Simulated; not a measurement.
# Tb2Sn4C5, r2SCAN: a self-consistent calculation at fixed positions

Program: an electronic-structure code (development build), plane waves with its own PAW datasets. The cell is a known structure type with other elements put in, then strained and with its atoms displaced. It was generated, and needn't be a real material.

## Input

Lengths are in Å, energies in eV and positions fractional. Keys for the starting density, mixing and convergence are left out.

```yaml
crystal:
  lattice:
    - [3.960594, 0.009336, 0.004883]
    - [-1.972211, 3.422986, -0.003198]
    - [-1.957536, 1.134293, 16.324206]
  atoms:
    - { symbol: Tb, position: [0.586076, 0.315307, 0.879714] }
    - { symbol: Sn, position: [0.167531, 0.832114, 0.522323] }
    - { symbol: Sn, position: [0.369722, 0.664778, 0.058002] }
    - { symbol: C, position: [0.953989, 0.980649, 0.000299] }
    - { symbol: C, position: [0.247888, 0.725344, 0.798651] }
    - { symbol: Sn, position: [0.012518, 0.85831, 0.206344] }
    - { symbol: Tb, position: [0.800027, 0.049449, 0.683345] }
    - { symbol: C, position: [0.534488, 0.428451, 0.578928] }
    - { symbol: C, position: [0.422247, 0.580031, 0.189858] }
    - { symbol: Sn, position: [0.469433, 0.557212, 0.361899] }
    - { symbol: C, position: [0.078079, 0.856563, 0.385463] }
kpoints:
  mp_grid: { grid: [5, 5, 2], shift: [0.5, 0.5, 0.5] }
magnetization:
  spin_polarized: false
scf:
  occupations: { method: fermi_dirac }
  lower_state_search: standard
hamiltonian:
  pseudopotentials: { kind: paw }
  xc: r2scan
basis:
  ecutwfc: 500
```

## Result

- Free energy: -45304.8840 eV per cell, -4118.6258 eV per atom (its zero depends on the PAW datasets)
- Energy extrapolated to zero smearing: -45304.7381 eV per cell
- Valence electrons: 114
- k-points at the start of the run: 25
- Spin: not polarised

Electrons near each atom are the smooth valence density's integral over a sphere (radii in Å: Tb 1.40, Sn 1.40, C 1.06). The spheres may overlap, only waves up to 11 Å⁻¹ are summed, and the values aren't ionic charges.

| Atom | Electrons |
|---|---|
| Tb 1 | 16.66 |
| Sn 2 | 12.23 |
| Sn 3 | 12.26 |
| C 4 | 3.38 |
| C 5 | 3.40 |
| Sn 6 | 12.33 |
| Tb 7 | 16.65 |
| C 8 | 3.45 |
| C 9 | 3.72 |
| Sn 10 | 12.25 |
| C 11 | 3.63 |

Long-wave Fourier components of the smooth valence density, as its integral over the cell times exp(-iG·r), in electrons:

| h k l | d, Å | Re | Im |
|---|---|---|---|
| 0 0 1 | 16.327 | 0.24 | 2.60 |
| 0 0 2 | 8.163 | -1.43 | -1.44 |
| 0 0 3 | 5.442 | 0.20 | 3.48 |
| 0 0 4 | 4.082 | -10.5 | 3.93 |
| 1 0 0 | 3.428 | -8.53 | -2.30 |
| 0 1 0 | 3.419 | 3.20 | 15.6 |
| 1 -1 -1 | 3.413 | -0.87 | 16.2 |
| 1 0 -1 | 3.402 | 9.21 | 5.81 |
| 0 1 1 | 3.394 | 15.1 | 3.84 |
| 1 -1 0 | 3.390 | 8.00 | -2.90 |
| 1 0 1 | 3.310 | -27.1 | -1.30 |
| 0 1 -1 | 3.301 | -29.9 | -16.4 |
| 1 -1 -2 | 3.294 | -26.0 | -9.45 |
| 0 0 5 | 3.265 | -5.41 | -6.23 |

This state isn't known to be the ground state.
